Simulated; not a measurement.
# In2Sb4F8Cl2, a composed functional: a self-consistent calculation at fixed positions

Program: an electronic-structure code (development build), plane waves with its own PAW datasets. The cell is a known structure type with other elements put in, then strained and with its atoms displaced. It was generated, and needn't be a real material.

## Input

Lengths are in Å, energies in eV and positions fractional. Keys for the starting density, mixing and convergence are left out.

```yaml
crystal:
  lattice:
    - [-0.007991, 3.52791, 0.010098]
    - [9.091746, -1.784692, 0.040233]
    - [-4.210731, 1.746885, -9.234426]
  atoms:
    - { symbol: In, position: [0.359473, 0.099014, 0.41626] }
    - { symbol: In, position: [0.654512, 0.874324, 0.55388] }
    - { symbol: Sb, position: [0.051609, 0.347285, 0.24324] }
    - { symbol: Sb, position: [0.940291, 0.66109, 0.767471] }
    - { symbol: Sb, position: [0.309333, 0.691364, 0.084343] }
    - { symbol: Sb, position: [0.703457, 0.312249, 0.921544] }
    - { symbol: F, position: [0.197604, 0.062367, 0.649525] }
    - { symbol: F, position: [0.809098, 0.930789, 0.340428] }
    - { symbol: F, position: [0.683223, 0.503334, 0.133914] }
    - { symbol: F, position: [0.303305, 0.500512, 0.85058] }
    - { symbol: F, position: [0.438785, 0.144032, 0.224112] }
    - { symbol: F, position: [0.549702, 0.842558, 0.785275] }
    - { symbol: F, position: [0.087196, 0.186922, 0.992121] }
    - { symbol: F, position: [0.900983, 0.840181, 0.023001] }
    - { symbol: Cl, position: [0.903787, 0.342146, 0.538837] }
    - { symbol: Cl, position: [0.091224, 0.680566, 0.464307] }
kpoints:
  mp_grid: { grid: [5, 2, 2], shift: [0.0, 0.5, 0.0] }
magnetization:
  spin_polarized: false
scf:
  occupations: { method: fermi_dirac }
  lower_state_search: "off"
hamiltonian:
  pseudopotentials: { kind: paw }
  xc: { exchange: r2scan, correlation: pbe }
basis:
  ecutwfc: 500
```

## Result

- Free energy: -45858.0702 eV per cell, -2866.1294 eV per atom (its zero depends on the PAW datasets)
- Energy extrapolated to zero smearing: -45857.9834 eV per cell
- Valence electrons: 156
- k-points at the start of the run: 10
- Spin: not polarised

Electrons near each atom are the smooth valence density's integral over a sphere (radii in Å: In 1.40, Sb 1.40, F 0.96, Cl 1.28). The spheres may overlap, only waves up to 11 Å⁻¹ are summed, and the values aren't ionic charges.

| Atom | Electrons |
|---|---|
| In 1 | 11.33 |
| In 2 | 11.39 |
| Sb 3 | 12.71 |
| Sb 4 | 12.70 |
| Sb 5 | 12.72 |
| Sb 6 | 12.76 |
| F 7 | 6.69 |
| F 8 | 6.73 |
| F 9 | 6.72 |
| F 10 | 6.69 |
| F 11 | 6.71 |
| F 12 | 6.70 |
| F 13 | 6.69 |
| F 14 | 6.67 |
| Cl 15 | 6.26 |
| Cl 16 | 6.38 |

Long-wave Fourier components of the smooth valence density, as its integral over the cell times exp(-iG·r), in electrons:

| h k l | d, Å | Re | Im |
|---|---|---|---|
| 0 0 1 | 9.218 | 9.14 | -2.96 |
| 0 1 0 | 8.252 | -0.30 | 2.63 |
| 0 1 -1 | 8.048 | -8.83 | 1.32 |
| 0 1 1 | 5.166 | -42.0 | -4.28 |
| 0 1 -2 | 5.017 | -4.10 | -0.42 |
| 0 0 2 | 4.609 | 4.60 | 2.15 |
| 0 2 -1 | 4.542 | -17.2 | 1.31 |
| 0 2 0 | 4.126 | -16.2 | 3.00 |
| 0 2 -2 | 4.024 | -7.81 | 3.35 |
| 0 1 2 | 3.455 | 20.8 | 2.10 |
| 1 -1 1 | 3.447 | 4.97 | 1.99 |
| 1 0 0 | 3.445 | 7.14 | 0.88 |
| 0 1 -3 | 3.380 | -15.9 | -6.58 |
| 1 -1 0 | 3.346 | -5.60 | 0.52 |

This state isn't known to be the ground state.
